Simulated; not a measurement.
# PbCl3Cs, PBE: a self-consistent calculation at fixed positions

Program: an electronic-structure code (development build), plane waves with its own PAW datasets. The cell is strained, with displaced atoms. It was generated, and needn't be a real material.

## Input

Lengths are in Å, energies in eV and positions fractional. Keys for the starting density, mixing and convergence are left out.

```yaml
crystal:
  lattice:
    - [5.526633, 0.000594, -0.006848]
    - [0.000594, 5.651346, 0.067589]
    - [-0.006848, 0.067589, 5.628243]
  atoms:
    - { symbol: Pb, position: [0.50719, 0.496381, 0.500976] }
    - { symbol: Cl, position: [0.992776, 0.4937, 0.504141] }
    - { symbol: Cl, position: [0.498419, 0.003099, 0.500343] }
    - { symbol: Cl, position: [0.495716, 0.497032, 0.009039] }
    - { symbol: Cs, position: [0.995957, 0.002712, 0.007707] }
kpoints:
  mp_grid: { grid: [3, 3, 3], shift: [0.5, 0.0, 0.0] }
magnetization:
  spin_polarized: false
scf:
  occupations: { method: fermi_dirac, width: 0.0444 }
  lower_state_search: "off"
hamiltonian:
  pseudopotentials: { kind: paw }
  xc: pbe
basis:
  ecutwfc: 420
```

## Result

- Free energy: -20823.2698 eV per cell, -4164.6540 eV per atom (its zero depends on the PAW datasets)
- Energy extrapolated to zero smearing: -20823.2698 eV per cell
- Valence electrons: 44
- k-points at the start of the run: 14
- Spin: not polarised

Electrons near each atom are the smooth valence density's integral over a sphere (radii in Å: Pb 1.40, Cl 1.28, Cs 1.40). The spheres may overlap, only waves up to 11 Å⁻¹ are summed, and the values aren't ionic charges.

| Atom | Electrons |
|---|---|
| Pb 1 | 11.87 |
| Cl 2 | 6.23 |
| Cl 3 | 6.20 |
| Cl 4 | 6.20 |
| Cs 5 | 6.67 |

Long-wave Fourier components of the smooth valence density, as its integral over the cell times exp(-iG·r), in electrons:

| h k l | d, Å | Re | Im |
|---|---|---|---|
| 0 1 0 | 5.650 | -10.8 | -0.82 |
| 0 0 1 | 5.627 | -10.8 | -0.40 |
| 1 0 0 | 5.527 | -10.8 | 0.70 |
| 0 1 1 | 4.036 | 9.24 | 0.20 |
| 1 1 0 | 3.951 | 9.10 | -0.32 |
| 1 -1 0 | 3.950 | 9.07 | -0.56 |
| 1 0 -1 | 3.948 | 9.10 | -0.71 |
| 0 1 -1 | 3.940 | 9.08 | 0.45 |
| 1 0 1 | 3.938 | 9.06 | -0.49 |
| 1 -1 -1 | 3.262 | 7.28 | 1.31 |
| 1 1 1 | 3.257 | 7.27 | 0.23 |
| 1 1 -1 | 3.211 | 7.03 | 1.12 |
| 1 -1 1 | 3.205 | 7.06 | 0.40 |
| 0 2 0 | 2.825 | 19.3 | 0.46 |

This state isn't known to be the ground state.
